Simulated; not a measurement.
# Er2Pr2, PBE +U: a self-consistent calculation at fixed positions

Program: an electronic-structure code (development build), plane waves with its own PAW datasets. The cell is a known structure type with other elements put in, at an estimated volume. It was generated, and needn't be a real material.

## Input

Lengths are in Å, energies in eV and positions fractional. Keys for the starting density, mixing and convergence are left out.

```yaml
crystal:
  lattice:
    - [3.77739114, 0.0, 0.0]
    - [0.0, 3.77739114, 0.0]
    - [0.0, 0.0, 7.55478228]
  atoms:
    - { symbol: Er, position: [0.0, 0.0, 0.0], spin: 3.0 }
    - { symbol: Er, position: [0.0, 0.0, 0.5], spin: -3.0 }
    - { symbol: Pr, position: [0.5, 0.5, 0.25], spin: 2.0 }
    - { symbol: Pr, position: [0.5, 0.5, 0.75], spin: -2.0 }
kpoints:
  mp_grid: { grid: [5, 5, 3], shift: [0.5, 0.5, 0.5] }
magnetization:
  spin_polarized: true
scf:
  occupations: { method: fermi_dirac }
hamiltonian:
  pseudopotentials: { kind: paw }
  xc: pbe
  hubbard:
    projectors: all-electron-ortho-atomic
    sites:
      - { species: Er, l: f, u_eff: 3.69 }
      - { species: Pr, l: f, u_eff: 2.49 }
basis:
  ecutwfc: 420
```

## Result

- Free energy: -38040.2606 eV per cell, -9510.0651 eV per atom (its zero depends on the PAW datasets)
- Energy extrapolated to zero smearing: -38040.1184 eV per cell
- Valence electrons: 70
- k-points at the start of the run: 38 (the crystal's symmetry wasn't imposed)
- Spin: collinear
- Total spin moment of the cell: about 0.0 μB

Electrons near each atom are the smooth valence density's integral over a sphere (radii in Å: Er 1.40, Pr 1.40). The spheres may overlap, only waves up to 11 Å⁻¹ are summed, and the values aren't ionic charges. The spin moments are the program's own, from other spheres that don't overlap.

| Atom | Electrons | Spin moment, μB |
|---|---|---|
| Er 1 | 20.04 | 2.87 |
| Er 2 | 20.04 | -2.87 |
| Pr 3 | 10.63 | 2.18 |
| Pr 4 | 10.63 | -2.18 |

Long-wave Fourier components of the smooth valence density, as its integral over the cell times exp(-iG·r), in electrons:

| h k l | d, Å | Re | Im |
|---|---|---|---|
| 0 0 2 | 3.777 | 18.1 | 0.00 |
| 0 1 0 | 3.777 | 18.1 | 0.00 |
| 1 0 0 | 3.777 | 18.1 | 0.00 |
| 0 1 2 | 2.671 | 35.7 | 0.00 |
| 0 1 -2 | 2.671 | 35.7 | 0.00 |
| 1 0 2 | 2.671 | 35.7 | 0.00 |
| 1 0 -2 | 2.671 | 35.7 | 0.00 |
| 1 1 0 | 2.671 | 35.8 | 0.00 |
| 1 -1 0 | 2.671 | 35.8 | 0.00 |
| 1 1 2 | 2.181 | 16.1 | 0.00 |
| 1 1 -2 | 2.181 | 16.1 | 0.00 |
| 1 -1 2 | 2.181 | 16.0 | 0.01 |
| 1 -1 -2 | 2.181 | 16.0 | 0.00 |
| 0 0 4 | 1.889 | 23.1 | 0.00 |

This state isn't known to be the ground state. An open f shell has many self-consistent states, and a run often ends in a higher one.
